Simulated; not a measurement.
# Br8SbBe3, PBEsol: a self-consistent calculation at fixed positions

Program: an electronic-structure code (development build), plane waves with its own PAW datasets. The cell is a known structure type with other elements put in, at an estimated volume. It was generated, and needn't be a real material.

## Input

Lengths are in Å, energies in eV and positions fractional. Keys for the starting density, mixing and convergence are left out.

```yaml
crystal:
  lattice:
    - [6.533971, 0.0, 0.0]
    - [0.95989, 6.484699, 0.0]
    - [0.896187, 0.073811, 7.123674]
  atoms:
    - { symbol: Br, position: [0.50023, 0.24321, 0.91687] }
    - { symbol: Br, position: [0.49977, 0.75679, 0.08313] }
    - { symbol: Br, position: [0.83411, 0.22296, 0.49312] }
    - { symbol: Br, position: [0.16589, 0.77704, 0.50688] }
    - { symbol: Br, position: [0.71984, 0.70372, 0.43366] }
    - { symbol: Br, position: [0.28016, 0.29628, 0.56634] }
    - { symbol: Sb, position: [0.0, 0.5, 0.5] }
    - { symbol: Be, position: [0.0, 0.0, 0.0] }
    - { symbol: Be, position: [0.65577, 0.2333, 0.16952] }
    - { symbol: Be, position: [0.34423, 0.7667, 0.83048] }
    - { symbol: Br, position: [0.10925, 0.46646, 0.20112] }
    - { symbol: Br, position: [0.89075, 0.53354, 0.79888] }
kpoints:
  mp_grid: { grid: [3, 3, 3], shift: [0.5, 0.0, 0.5] }
magnetization:
  spin_polarized: false
scf:
  occupations: { method: fermi_dirac }
  lower_state_search: "off"
hamiltonian:
  pseudopotentials: { kind: paw }
  xc: pbesol
basis:
  ecutwfc: 420
```

## Result

- Free energy: -28561.2398 eV per cell, -2380.1033 eV per atom (its zero depends on the PAW datasets)
- Energy extrapolated to zero smearing: -28561.1825 eV per cell
- Valence electrons: 77
- k-points at the start of the run: 14
- Spin: not polarised

Electrons near each atom are the smooth valence density's integral over a sphere (radii in Å: Br 1.40, Sb 1.40, Be 1.31). The spheres may overlap, only waves up to 11 Å⁻¹ are summed, and the values aren't ionic charges.

| Atom | Electrons |
|---|---|
| Br 1 | 6.08 |
| Br 2 | 6.08 |
| Br 3 | 6.34 |
| Br 4 | 6.34 |
| Br 5 | 6.41 |
| Br 6 | 6.41 |
| Sb 7 | 14.72 |
| Be 8 | 1.08 |
| Be 9 | 1.28 |
| Be 10 | 1.28 |
| Br 11 | 6.43 |
| Br 12 | 6.43 |

Long-wave Fourier components of the smooth valence density, as its integral over the cell times exp(-iG·r), in electrons:

| h k l | d, Å | Re | Im |
|---|---|---|---|
| 0 0 1 | 7.124 | -19.0 | 0.00 |
| 0 1 0 | 6.484 | -23.4 | 0.00 |
| 1 0 0 | 6.415 | 13.9 | 0.00 |
| 1 0 1 | 5.086 | -21.6 | 0.00 |
| 1 1 0 | 4.929 | -17.9 | 0.00 |
| 0 1 1 | 4.820 | 16.0 | 0.00 |
| 0 1 -1 | 4.771 | 6.69 | 0.00 |
| 1 0 -1 | 4.502 | -19.7 | 0.00 |
| 1 -1 0 | 4.264 | -15.6 | 0.00 |
| 1 1 1 | 4.261 | 7.31 | 0.00 |
| 1 1 -1 | 3.873 | 9.76 | 0.00 |
| 1 -1 1 | 3.784 | 16.8 | 0.00 |
| 0 0 2 | 3.562 | 20.2 | 0.00 |
| 1 -1 -1 | 3.544 | -1.87 | 0.00 |

This state isn't known to be the ground state.
